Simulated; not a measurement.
# Sr2NBrAl, r2SCAN: a self-consistent calculation at fixed positions

Program: an electronic-structure code (development build), plane waves with its own PAW datasets. The cell is a crystal's, with a point defect. It was generated, and needn't be a real material.

## Input

Lengths are in Å, energies in eV and positions fractional. Keys for the starting density, mixing and convergence are left out.

```yaml
crystal:
  lattice:
    - [4.064852, 0.011972, 0.009346]
    - [-2.022058, 3.538561, 0.070098]
    - [0.010389, -2.203205, 7.601064]
  atoms:
    - { symbol: Sr, position: [0.2535, 0.494952, 0.695202] }
    - { symbol: Sr, position: [0.760826, 0.534838, 0.316476] }
    - { symbol: "N", position: [0.473328, 0.999755, 0.505575] }
    - { symbol: Br, position: [0.002646, 0.969665, 0.000781] }
    - { symbol: Al, position: [0.724245, 0.231678, 0.960018] }
kpoints:
  mp_grid: { grid: [5, 5, 3], shift: [0.0, 0.5, 0.5] }
magnetization:
  spin_polarized: false
scf:
  occupations: { method: fermi_dirac }
  lower_state_search: "off"
hamiltonian:
  pseudopotentials: { kind: paw }
  xc: r2scan
basis:
  ecutwfc: 500
```

## Result

- Free energy: -10826.2447 eV per cell, -2165.2489 eV per atom (its zero depends on the PAW datasets)
- Energy extrapolated to zero smearing: -10826.1914 eV per cell
- Valence electrons: 35
- k-points at the start of the run: 38
- Spin: not polarised

Electrons near each atom are the smooth valence density's integral over a sphere (radii in Å: Sr 1.40, N 1.02, Br 1.40, Al 1.40). The spheres may overlap, only waves up to 11 Å⁻¹ are summed, and the values aren't ionic charges.

| Atom | Electrons |
|---|---|
| Sr 1 | 8.15 |
| Sr 2 | 8.13 |
| N 3 | 4.58 |
| Br 4 | 6.50 |
| Al 5 | 2.94 |

Long-wave Fourier components of the smooth valence density, as its integral over the cell times exp(-iG·r), in electrons:

| h k l | d, Å | Re | Im |
|---|---|---|---|
| 0 0 1 | 7.646 | -3.01 | 1.01 |
| 0 0 2 | 3.823 | 0.69 | 0.84 |
| 1 0 0 | 3.506 | -0.39 | 0.26 |
| 1 -1 0 | 3.485 | -0.43 | -1.41 |
| 0 1 -1 | 3.479 | 2.00 | -0.60 |
| 0 1 0 | 3.425 | -3.14 | 0.70 |
| 1 0 -1 | 3.354 | -2.63 | 1.72 |
| 1 -1 1 | 3.346 | -3.85 | -0.62 |
| 1 0 1 | 3.043 | 14.9 | 0.29 |
| 1 -1 -1 | 3.021 | 14.0 | 1.01 |
| 0 1 -2 | 2.959 | 13.4 | 0.15 |
| 0 1 1 | 2.862 | 3.65 | -0.41 |
| 1 -1 2 | 2.768 | 4.08 | -1.13 |
| 1 0 -2 | 2.767 | 5.12 | -0.24 |

This state isn't known to be the ground state.
